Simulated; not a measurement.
# ZnF6Sn, r2SCAN: a self-consistent calculation at fixed positions

Program: an electronic-structure code (development build), plane waves with its own PAW datasets. The cell is strained, with displaced atoms. It was generated, and needn't be a real material.

## Input

Lengths are in Å, energies in eV and positions fractional. Keys for the starting density, mixing and convergence are left out.

```yaml
crystal:
  lattice:
    - [5.484594, 0.011345, 0.026415]
    - [-2.732472, 4.600698, 0.073199]
    - [-2.715725, 1.617781, 4.590743]
  atoms:
    - { symbol: Zn, position: [0.54197, 0.556812, 0.481369] }
    - { symbol: F, position: [0.488149, 0.037078, 0.22054] }
    - { symbol: F, position: [0.011819, 0.207159, 0.235882] }
    - { symbol: F, position: [0.830055, 0.591324, 0.237882] }
    - { symbol: F, position: [0.585744, 0.013177, 0.738702] }
    - { symbol: F, position: [0.029648, 0.82051, 0.756193] }
    - { symbol: F, position: [0.185171, 0.403309, 0.717462] }
    - { symbol: Sn, position: [0.013529, 0.002083, 0.997457] }
kpoints:
  mp_grid: { grid: [4, 4, 4], shift: [0.0, 0.0, 0.5] }
magnetization:
  spin_polarized: false
scf:
  occupations: { method: cold, width: 0.2603 }
  lower_state_search: "off"
hamiltonian:
  pseudopotentials: { kind: paw }
  xc: r2scan
basis:
  ecutwfc: 500
```

## Result

- Free energy: -14222.9533 eV per cell, -1777.8692 eV per atom (its zero depends on the PAW datasets)
- Energy extrapolated to zero smearing: -14222.9533 eV per cell
- Valence electrons: 68
- k-points at the start of the run: 32
- Spin: not polarised

Electrons near each atom are the smooth valence density's integral over a sphere (radii in Å: Zn 1.40, F 0.96, Sn 1.40). The spheres may overlap, only waves up to 11 Å⁻¹ are summed, and the values aren't ionic charges.

| Atom | Electrons |
|---|---|
| Zn 1 | 10.34 |
| F 2 | 6.64 |
| F 3 | 6.66 |
| F 4 | 6.73 |
| F 5 | 6.67 |
| F 6 | 6.68 |
| F 7 | 6.71 |
| Sn 8 | 12.43 |

Long-wave Fourier components of the smooth valence density, as the integral over the cell of the density times exp(-iG·r), in electrons:

| h k l | d, Å | Re | Im |
|---|---|---|---|
| 0 0 1 | 4.572 | 1.42 | -0.92 |
| 1 0 0 | 4.502 | 7.27 | 2.51 |
| 1 -1 -1 | 4.465 | 4.81 | -3.19 |
| 0 1 0 | 4.316 | 7.51 | 0.65 |
| 0 1 1 | 3.892 | 14.3 | -0.29 |
| 1 -1 0 | 3.859 | 12.4 | 0.81 |
| 1 0 -1 | 3.839 | 9.65 | -3.32 |
| 1 0 1 | 2.812 | 22.2 | -0.60 |
| 1 -1 -2 | 2.786 | 18.0 | -3.86 |
| 2 -1 -1 | 2.742 | 2.11 | 0.39 |
| 0 1 -1 | 2.702 | 20.3 | -4.64 |
| 1 1 0 | 2.683 | -0.56 | -2.09 |
| 1 -2 -1 | 2.674 | 4.83 | 3.30 |
| 0 1 2 | 2.397 | -7.78 | 2.33 |

This state isn't known to be the ground state.
